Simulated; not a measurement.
# Eu2Cr2O8, r2SCAN +U: a self-consistent calculation at fixed positions

Program: an electronic-structure code (development build), plane waves with its own PAW datasets. The cell matches entry 1008135 of the Crystallography Open Database, at 0.986 times its volume per atom.

## Input

Lengths are in Å, energies in eV and positions fractional. Keys for the starting density, mixing and convergence are left out.

```yaml
crystal:
  lattice:
    - [-3.59404805, 3.59404805, 3.14970568]
    - [3.59404805, -3.59404805, 3.14970568]
    - [3.59404805, 3.59404805, -3.14970568]
  symmetry: { detect: false, time_reversal: true }
  atoms:
    - { symbol: Eu, position: [0.0, 0.0, 0.0] }
    - { symbol: Eu, position: [0.75, 0.25, 0.5] }
    - { symbol: Cr, position: [0.5, 0.5, 0.0] }
    - { symbol: Cr, position: [0.25, 0.75, 0.5] }
    - { symbol: O, position: [0.514, 0.332, 0.182] }
    - { symbol: O, position: [0.082, 0.4, 0.318] }
    - { symbol: O, position: [0.15, 0.332, 0.818] }
    - { symbol: O, position: [0.082, 0.764, 0.682] }
    - { symbol: O, position: [0.236, 0.918, 0.318] }
    - { symbol: O, position: [0.668, 0.486, 0.818] }
    - { symbol: O, position: [0.6, 0.918, 0.682] }
    - { symbol: O, position: [0.668, 0.85, 0.182] }
kpoints:
  mp_grid: { grid: [4, 4, 4], shift: [0.5, 0.5, 0.5] }
magnetization:
  spin_polarized: false
scf:
  occupations: { method: cold, width: 0.031 }
hamiltonian:
  pseudopotentials: { kind: paw }
  xc: r2scan
  hubbard:
    projectors: all-electron-ortho-atomic
    sites:
      - { species: Cr, l: d, u_eff: 5.33 }
      - { species: Eu, l: f, u_eff: 3.71 }
basis:
  ecutwfc: 500
```

## Result

- Free energy: -28857.7071 eV per cell, -2404.8089 eV per atom (its zero depends on the PAW datasets)
- Energy extrapolated to zero smearing: -28857.7065 eV per cell
- Valence electrons: 110
- k-points at the start of the run: 32
- Spin: not polarised

Electrons near each atom are the smooth valence density's integral over a sphere (radii in Å: Eu 1.40, Cr 1.40, O 0.95). The spheres may overlap, only waves up to 11 Å⁻¹ are summed, and the values aren't ionic charges.

| Atom | Electrons |
|---|---|
| Eu 1 | 14.62 |
| Eu 2 | 14.62 |
| Cr 3 | 16.30 |
| Cr 4 | 16.30 |
| O 5 | 5.77 |
| O 6 | 5.77 |
| O 7 | 5.77 |
| O 8 | 5.77 |
| O 9 | 5.77 |
| O 10 | 5.77 |
| O 11 | 5.77 |
| O 12 | 5.77 |

Eigenvalues of the Hubbard occupation matrices (for one spin):

- Eu 1 4f: 0.02 0.02 0.02 0.02 0.99 0.99 0.99
- Eu 2 4f: 0.02 0.02 0.02 0.02 0.99 0.99 0.99
- Cr 3 3d: 0.32 0.32 0.39 0.39 0.72
- Cr 4 3d: 0.32 0.32 0.39 0.39 0.72

Long-wave Fourier components of the smooth valence density, as its integral over the cell times exp(-iG·r), in electrons:

| h k l | d, Å | Re | Im |
|---|---|---|---|
| 0 1 0 | 4.738 | -0.59 | 0.59 |
| 0 1 -1 | 4.738 | -0.59 | -0.59 |
| 1 0 0 | 4.738 | -0.59 | -0.59 |
| 1 0 -1 | 4.738 | -0.59 | 0.59 |
| 1 -1 1 | 3.594 | 48.8 | 0.00 |
| 1 -1 -1 | 3.594 | 48.8 | 0.00 |
| 0 1 1 | 2.863 | -6.86 | -6.86 |
| 0 1 -2 | 2.863 | -6.85 | 6.85 |
| 1 0 1 | 2.863 | -6.86 | 6.86 |
| 1 0 -2 | 2.863 | -6.86 | -6.86 |
| 1 -2 0 | 2.863 | -6.86 | 6.86 |
| 1 -2 1 | 2.863 | -6.86 | -6.86 |
| 2 -1 0 | 2.863 | -6.85 | 6.85 |
| 2 -1 -1 | 2.863 | -6.85 | -6.85 |

This state isn't known to be the ground state.
